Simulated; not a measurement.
# SnOYb3, PBE: a self-consistent calculation at fixed positions

Program: an electronic-structure code (development build), plane waves with its own PAW datasets. The cell is strained, with displaced atoms. It was generated, and needn't be a real material.

## Input

Lengths are in Å, energies in eV and positions fractional. Keys for the starting density, mixing and convergence are left out.

```yaml
crystal:
  lattice:
    - [4.953564, 0.048061, -0.007203]
    - [0.048061, 4.957478, 0.022731]
    - [-0.007203, 0.022731, 4.922122]
  atoms:
    - { symbol: Sn, position: [0.053418, 0.986115, 0.893728] }
    - { symbol: O, position: [0.486265, 0.467157, 0.46641] }
    - { symbol: Yb, position: [0.030799, 0.482124, 0.502856] }
    - { symbol: Yb, position: [0.517967, 0.956626, 0.490151] }
    - { symbol: Yb, position: [0.439731, 0.487505, 0.002469] }
kpoints:
  mp_grid: { grid: [4, 4, 4], shift: [0.0, 0.5, 0.5] }
magnetization:
  spin_polarized: false
scf:
  occupations: { method: gaussian, width: 0.0222 }
  lower_state_search: "off"
hamiltonian:
  pseudopotentials: { kind: paw }
  xc: pbe
basis:
  ecutwfc: 420
```

## Result

- Free energy: -47981.0475 eV per cell, -9596.2095 eV per atom (its zero depends on the PAW datasets)
- Energy extrapolated to zero smearing: -47981.0475 eV per cell
- Valence electrons: 92
- k-points at the start of the run: 32
- Spin: not polarised

Electrons near each atom are the smooth valence density's integral over a sphere (radii in Å: Sn 1.40, O 0.95, Yb 1.40). The spheres may overlap, only waves up to 11 Å⁻¹ are summed, and the values aren't ionic charges.

| Atom | Electrons |
|---|---|
| Sn 1 | 12.35 |
| O 2 | 5.65 |
| Yb 3 | 22.16 |
| Yb 4 | 22.09 |
| Yb 5 | 22.14 |

Long-wave Fourier components of the smooth valence density, as its integral over the cell times exp(-iG·r), in electrons:

| h k l | d, Å | Re | Im |
|---|---|---|---|
| 0 1 0 | 4.957 | -15.0 | 1.50 |
| 1 0 0 | 4.953 | -13.9 | -13.4 |
| 0 0 1 | 4.922 | -16.7 | 4.68 |
| 1 1 0 | 3.538 | -5.75 | 5.67 |
| 0 1 1 | 3.509 | -5.72 | 3.04 |
| 1 0 -1 | 3.497 | -6.68 | -15.2 |
| 1 0 1 | 3.486 | -2.89 | 0.98 |
| 0 1 -1 | 3.477 | -4.92 | -8.17 |
| 1 -1 0 | 3.470 | -3.25 | 13.0 |
| 1 1 1 | 2.879 | 49.5 | 9.85 |
| 1 1 -1 | 2.867 | 46.6 | 1.34 |
| 1 -1 -1 | 2.848 | 44.3 | -11.9 |
| 1 -1 1 | 2.825 | 48.5 | -4.20 |
| 0 2 0 | 2.478 | 51.1 | 15.8 |

This state isn't known to be the ground state.
